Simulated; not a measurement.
# Nb6Pt2, PBE: a self-consistent calculation at fixed positions

Program: an electronic-structure code (development build), plane waves with its own PAW datasets. The cell matches entry 1523069 of the Crystallography Open Database, at 0.981 times its volume per atom.

## Input

Lengths are in Å, energies in eV and positions fractional. Keys for the starting density, mixing and convergence are left out.

```yaml
crystal:
  lattice:
    - [5.10550408, 0.0, 0.0]
    - [0.0, 5.10550408, 0.0]
    - [0.0, 0.0, 5.10550408]
  atoms:
    - { symbol: Nb, position: [0.25, 0.0, 0.5], spin: 1.0 }
    - { symbol: Nb, position: [0.5, 0.75, 0.0], spin: 1.0 }
    - { symbol: Nb, position: [0.75, 0.0, 0.5], spin: 1.0 }
    - { symbol: Nb, position: [0.5, 0.25, 0.0], spin: 1.0 }
    - { symbol: Nb, position: [0.0, 0.5, 0.75], spin: 1.0 }
    - { symbol: Nb, position: [0.0, 0.5, 0.25], spin: 1.0 }
    - { symbol: Pt, position: [0.0, 0.0, 0.0] }
    - { symbol: Pt, position: [0.5, 0.5, 0.5] }
kpoints:
  mp_grid: { grid: [4, 4, 4], shift: [0.5, 0.5, 0.5] }
magnetization:
  spin_polarized: true
scf:
  occupations: { method: cold, width: 0.2836 }
hamiltonian:
  pseudopotentials: { kind: paw }
  xc: pbe
basis:
  ecutwfc: 420
```

## Result

- Free energy: -52362.7483 eV per cell, -6545.3435 eV per atom (its zero depends on the PAW datasets)
- Energy extrapolated to zero smearing: -52362.7188 eV per cell
- Valence electrons: 114
- k-points at the start of the run: 4
- Spin: collinear, with every site's spin moment under 0.01 μB

Electrons near each atom are the smooth valence density's integral over a sphere (radii in Å: Nb 1.40, Pt 1.40). The spheres may overlap, only waves up to 11 Å⁻¹ are summed, and the values aren't ionic charges.

| Atom | Electrons |
|---|---|
| Nb 1 | 11.60 |
| Nb 2 | 11.60 |
| Nb 3 | 11.60 |
| Nb 4 | 11.60 |
| Nb 5 | 11.60 |
| Nb 6 | 11.60 |
| Pt 7 | 17.24 |
| Pt 8 | 17.24 |

Long-wave Fourier components of the smooth valence density, as its integral over the cell times exp(-iG·r), in electrons:

| h k l | d, Å | Re | Im |
|---|---|---|---|
| 0 1 1 | 3.610 | 8.77 | 0.00 |
| 0 1 -1 | 3.610 | 8.77 | 0.00 |
| 1 0 1 | 3.610 | 8.77 | 0.00 |
| 1 0 -1 | 3.610 | 8.77 | 0.00 |
| 1 1 0 | 3.610 | 8.77 | 0.00 |
| 1 -1 0 | 3.610 | 8.77 | 0.00 |
| 0 0 2 | 2.553 | 29.6 | 0.00 |
| 0 2 0 | 2.553 | 29.6 | 0.00 |
| 2 0 0 | 2.553 | 29.6 | 0.00 |
| 0 1 2 | 2.283 | 18.6 | 0.00 |
| 0 1 -2 | 2.283 | 18.6 | 0.00 |
| 0 2 1 | 2.283 | -18.6 | 0.00 |
| 0 2 -1 | 2.283 | -18.6 | 0.00 |
| 1 0 2 | 2.283 | -18.6 | 0.00 |

This state isn't known to be the ground state.
